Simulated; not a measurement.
# TiS2Li, a composed functional: a self-consistent calculation at fixed positions

Program: an electronic-structure code (development build), plane waves with its own PAW datasets. The cell matches entry 1508368 of the Crystallography Open Database, at 1.009 times its volume per atom.

## Input

Lengths are in Å, energies in eV and positions fractional. Keys for the starting density, mixing and convergence are left out.

```yaml
crystal:
  lattice:
    - [3.41792102, 0.0, 0.0]
    - [-1.70896051, 2.96000846, 0.0]
    - [0.0, 0.0, 5.71565777]
  atoms:
    - { symbol: Ti, position: [0.0, 0.0, 0.0], spin: 1.0 }
    - { symbol: S, position: [0.3333, 0.6667, 0.25] }
    - { symbol: S, position: [0.6667, 0.3333, 0.75] }
    - { symbol: Li, position: [0.0, 0.0, 0.5] }
kpoints:
  mp_grid: { grid: [6, 6, 3], shift: [0, 0, 0] }
magnetization:
  spin_polarized: true
scf:
  occupations: { method: fermi_dirac }
hamiltonian:
  pseudopotentials: { kind: paw }
  xc:
    exchange: pbe
    correlation: pbe
    exx: [{ coeff: 0.17, omega: 0.675 }, { coeff: 0.089 }]
basis:
  ecutwfc: 420
```

## Result

- Free energy: -4514.7880 eV per cell, -1128.6970 eV per atom (its zero depends on the PAW datasets)
- Energy extrapolated to zero smearing: -4514.7709 eV per cell
- Valence electrons: 27
- k-points at the start of the run: 34
- Spin: collinear
- Total spin moment of the cell: about 0.7 μB

Electrons near each atom are the smooth valence density's integral over a sphere (radii in Å: Ti 1.40, S 1.32, Li 1.40). The spheres may overlap, only waves up to 11 Å⁻¹ are summed, and the values aren't ionic charges. The spin moments are the program's own, from other spheres that don't overlap.

| Atom | Electrons | Spin moment, μB |
|---|---|---|
| Ti 1 | 11.12 | 0.53 |
| S 2 | 5.55 | -0.01 |
| S 3 | 5.55 | -0.01 |
| Li 4 | 3.21 | 0.01 |

Long-wave Fourier components of the smooth valence density, as its integral over the cell times exp(-iG·r), in electrons:

| h k l | d, Å | Re | Im |
|---|---|---|---|
| 0 0 1 | 5.716 | 7.63 | 0.00 |
| 1 0 0 | 2.960 | 6.44 | 0.00 |
| 0 1 0 | 2.960 | 6.44 | 0.00 |
| 1 -1 0 | 2.960 | 6.44 | 0.00 |
| 0 0 2 | 2.858 | 3.82 | 0.00 |
| 0 1 1 | 2.628 | 8.27 | 0.00 |
| 0 1 -1 | 2.628 | 1.18 | 0.00 |
| 1 0 1 | 2.628 | 1.18 | 0.00 |
| 1 0 -1 | 2.628 | 8.27 | 0.00 |
| 1 -1 1 | 2.628 | 8.26 | 0.00 |
| 1 -1 -1 | 2.628 | 1.18 | 0.00 |
| 0 1 2 | 2.056 | 7.39 | 0.00 |
| 0 1 -2 | 2.056 | 7.30 | 0.00 |
| 1 0 2 | 2.056 | 7.30 | 0.00 |

This state isn't known to be the ground state.
